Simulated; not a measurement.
# Sn2ZnNa6, PBE0: a self-consistent calculation at fixed positions

Program: an electronic-structure code (development build), plane waves with its own PAW datasets. The cell matches entry 4101591 of the Crystallography Open Database, at 1.010 times its volume per atom.

## Input

Lengths are in Å, energies in eV and positions fractional. Keys for the starting density, mixing and convergence are left out.

```yaml
crystal:
  lattice:
    - [0.0, 5.490531, 0.0]
    - [5.054362, -2.745265, 0.0]
    - [1.311927, 0.0, -9.252788]
  atoms:
    - { symbol: Sn, position: [0.14474, 0.28948, 0.75097] }
    - { symbol: Sn, position: [0.85526, 0.71052, 0.24903] }
    - { symbol: Zn, position: [0.0, 0.0, 0.0] }
    - { symbol: Na, position: [0.4703, 0.9406, 0.7247] }
    - { symbol: Na, position: [0.5297, 0.0594, 0.2753] }
    - { symbol: Na, position: [0.2926, 0.5852, 0.0705] }
    - { symbol: Na, position: [0.7074, 0.4148, 0.9295] }
    - { symbol: Na, position: [0.1736, 0.3472, 0.4092] }
    - { symbol: Na, position: [0.8264, 0.6528, 0.5908] }
kpoints:
  mp_grid: { grid: [3, 3, 1], shift: [0, 0, 0] }
magnetization:
  spin_polarized: false
scf:
  occupations: { method: fermi_dirac }
hamiltonian:
  pseudopotentials: { kind: paw }
  xc: pbe0
basis:
  ecutwfc: 420
```

## Result

The hybrid ran on the mesh above. Its free energy and density were then corrected to a 4×4×2 mesh, by adding the change that a PBE run showed between the two meshes.

- Free energy: -24296.0010 eV per cell, -2699.5557 eV per atom (its zero depends on the PAW datasets)
- Valence electrons: 94
- k-points at the start of the run: 4
- Spin: not polarised

Electrons near each atom are the smooth valence density's integral over a sphere (radii in Å: Sn 1.40, Zn 1.40, Na 1.40). The spheres may overlap, only waves up to 11 Å⁻¹ are summed, and the values aren't ionic charges.

| Atom | Electrons |
|---|---|
| Sn 1 | 12.27 |
| Sn 2 | 12.27 |
| Zn 3 | 11.17 |
| Na 4 | 8.25 |
| Na 5 | 8.25 |
| Na 6 | 8.25 |
| Na 7 | 8.25 |
| Na 8 | 8.22 |
| Na 9 | 8.22 |

Long-wave Fourier components of the smooth valence density, as its integral over the cell times exp(-iG·r), in electrons:

| h k l | d, Å | Re | Im |
|---|---|---|---|
| 0 0 1 | 9.253 | 10.0 | 0.00 |
| 0 1 0 | 5.004 | -3.14 | 0.00 |
| 1 -1 0 | 4.814 | 12.0 | 0.00 |
| 1 0 0 | 4.814 | 12.0 | 0.00 |
| 0 1 1 | 4.686 | 15.9 | 0.00 |
| 0 0 2 | 4.626 | -10.6 | 0.00 |
| 1 -1 -1 | 4.394 | 9.10 | 0.00 |
| 1 0 1 | 4.394 | 9.10 | 0.00 |
| 0 1 -1 | 4.164 | -8.39 | 0.00 |
| 1 0 -1 | 4.157 | -3.04 | 0.00 |
| 1 -1 1 | 4.157 | -3.04 | 0.00 |
| 0 1 2 | 3.663 | 8.20 | 0.00 |
| 1 0 2 | 3.454 | 11.6 | 0.00 |
| 1 -1 -2 | 3.454 | 11.6 | 0.00 |

This state isn't known to be the ground state.
